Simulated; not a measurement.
# BaLi2Hg3, r2SCAN with spin-orbit coupling: a self-consistent calculation at fixed positions

Program: an electronic-structure code (development build), plane waves with its own PAW datasets. The cell is a known structure type with other elements put in, at an estimated volume. It was generated, and needn't be a real material.

## Input

Lengths are in Å, energies in eV and positions fractional. Keys for the starting density, mixing and convergence are left out.

```yaml
crystal:
  lattice:
    - [0.0, 0.0, 4.17962]
    - [0.0, -5.159807, 0.0]
    - [6.452406, 2.579903, -2.08981]
  atoms:
    - { symbol: Ba, position: [0.5, 0.0, 0.0] }
    - { symbol: Li, position: [0.1883, 0.6883, 0.3766] }
    - { symbol: Li, position: [0.8117, 0.3117, 0.6234] }
    - { symbol: Hg, position: [0.203, 0.203, 0.406] }
    - { symbol: Hg, position: [0.797, 0.797, 0.594] }
    - { symbol: Hg, position: [0.0, 0.5, 0.0] }
kpoints:
  mp_grid: { grid: [5, 4, 3], shift: [0.5, 0.0, 0.0] }
magnetization:
  noncollinear: true
  spin_orbit: true
scf:
  occupations: { method: fermi_dirac }
hamiltonian:
  pseudopotentials: { kind: paw_fr }
  xc: r2scan
basis:
  ecutwfc: 500
```

## Result

- Free energy: -47771.8103 eV per cell, -7961.9684 eV per atom (its zero depends on the PAW datasets)
- Energy extrapolated to zero smearing: -47771.7560 eV per cell
- Valence electrons: 76
- k-points at the start of the run: 31
- Spin: spinor wavefunctions, with every site's spin moment under 0.01 μB

Electrons near each atom are the smooth valence density's integral over a sphere (radii in Å: Ba 1.40, Li 1.40, Hg 1.40). The spheres may overlap, only waves up to 11 Å⁻¹ are summed, and the values aren't ionic charges.

| Atom | Electrons |
|---|---|
| Ba 1 | 7.40 |
| Li 2 | 3.14 |
| Li 3 | 3.14 |
| Hg 4 | 18.68 |
| Hg 5 | 18.68 |
| Hg 6 | 18.71 |

Long-wave Fourier components of the smooth valence density, as its integral over the cell times exp(-iG·r), in electrons:

| h k l | d, Å | Re | Im |
|---|---|---|---|
| 0 0 1 | 6.452 | -8.00 | 0.00 |
| 0 1 0 | 4.791 | -2.44 | 0.00 |
| 0 1 -1 | 4.791 | -2.43 | 0.00 |
| 1 0 0 | 3.976 | 20.5 | 0.00 |
| 1 0 -1 | 3.976 | 20.5 | 0.00 |
| 0 1 1 | 3.304 | -26.8 | 0.00 |
| 0 1 -2 | 3.304 | -26.8 | 0.00 |
| 1 1 -1 | 3.248 | 5.55 | 0.00 |
| 1 -1 0 | 3.248 | 5.55 | 0.00 |
| 0 0 2 | 3.226 | 27.2 | 0.00 |
| 1 0 1 | 2.998 | -13.6 | 0.00 |
| 1 0 -2 | 2.998 | -13.6 | 0.00 |
| 1 1 0 | 2.901 | -32.9 | 0.00 |
| 1 1 -2 | 2.901 | -32.9 | 0.00 |

This state isn't known to be the ground state.
